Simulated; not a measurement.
# Sm2Se8Ge2K2, a composed functional: a self-consistent calculation at fixed positions

Program: an electronic-structure code (development build), plane waves with its own PAW datasets. The cell is strained, with displaced atoms. It was generated, and needn't be a real material.

## Input

Lengths are in Å, energies in eV and positions fractional. Keys for the starting density, mixing and convergence are left out.

```yaml
crystal:
  lattice:
    - [6.726791, 0.068352, -0.234754]
    - [0.070566, 6.79159, 0.023238]
    - [-3.077529, 3.0e-06, 8.520145]
  atoms:
    - { symbol: Sm, position: [0.279932, 0.305483, 0.418653] }
    - { symbol: Sm, position: [0.71871, 0.781779, 0.581443] }
    - { symbol: Se, position: [0.480025, 0.043805, 0.726447] }
    - { symbol: Se, position: [0.541318, 0.504236, 0.292522] }
    - { symbol: Se, position: [0.540074, 0.530453, 0.699814] }
    - { symbol: Se, position: [0.45192, 0.015758, 0.278316] }
    - { symbol: Ge, position: [0.292971, 0.766302, 0.671864] }
    - { symbol: Ge, position: [0.747594, 0.227753, 0.332835] }
    - { symbol: Se, position: [0.941831, 0.227946, 0.151025] }
    - { symbol: Se, position: [0.089788, 0.770087, 0.851985] }
    - { symbol: Se, position: [0.068245, 0.660222, 0.381168] }
    - { symbol: Se, position: [0.950518, 0.184608, 0.591707] }
    - { symbol: K, position: [0.767263, 0.744682, 0.06064] }
    - { symbol: K, position: [0.239461, 0.305247, 0.936366] }
kpoints:
  mp_grid: { grid: [3, 3, 2], shift: [0.5, 0.0, 0.5] }
magnetization:
  spin_polarized: false
scf:
  occupations: { method: fermi_dirac }
  lower_state_search: "off"
hamiltonian:
  pseudopotentials: { kind: paw }
  xc:
    exchange: { pbe: { weight: 1.0, kappa: 1.183, mu: 0.2703 } }
    correlation: lda
basis:
  ecutwfc: 420
```

## Result

- Free energy: -72943.7198 eV per cell, -5210.2657 eV per atom (its zero depends on the PAW datasets)
- Energy extrapolated to zero smearing: -72943.4308 eV per cell
- Valence electrons: 206
- k-points at the start of the run: 9
- Spin: not polarised

Electrons near each atom are the smooth valence density's integral over a sphere (radii in Å: Sm 1.40, Se 1.40, Ge 1.40, K 1.40). The spheres may overlap, only waves up to 11 Å⁻¹ are summed, and the values aren't ionic charges.

| Atom | Electrons |
|---|---|
| Sm 1 | 13.81 |
| Sm 2 | 13.79 |
| Se 3 | 15.21 |
| Se 4 | 15.26 |
| Se 5 | 15.38 |
| Se 6 | 15.15 |
| Ge 7 | 13.25 |
| Ge 8 | 13.32 |
| Se 9 | 15.12 |
| Se 10 | 15.11 |
| Se 11 | 15.11 |
| Se 12 | 15.18 |
| K 13 | 7.84 |
| K 14 | 7.83 |

Long-wave Fourier components of the smooth valence density, as its integral over the cell times exp(-iG·r), in electrons:

| h k l | d, Å | Re | Im |
|---|---|---|---|
| 0 0 1 | 8.407 | -42.5 | -2.08 |
| 0 1 0 | 6.790 | -0.21 | -2.22 |
| 1 0 -1 | 6.250 | -1.97 | 3.50 |
| 1 0 0 | 6.246 | -10.8 | -2.60 |
| 0 1 1 | 5.303 | -30.5 | 12.7 |
| 0 1 -1 | 5.262 | 38.9 | -7.66 |
| 1 1 0 | 4.648 | 7.80 | -2.41 |
| 1 1 -1 | 4.636 | -5.28 | -6.36 |
| 1 -1 -1 | 4.562 | -1.22 | -14.1 |
| 1 -1 0 | 4.548 | -4.56 | 4.10 |
| 1 0 -2 | 4.309 | 13.8 | -0.41 |
| 1 0 1 | 4.305 | 27.1 | -7.59 |
| 0 0 2 | 4.204 | -39.2 | 1.49 |
| 1 1 1 | 3.667 | -2.63 | 4.03 |

This state isn't known to be the ground state.
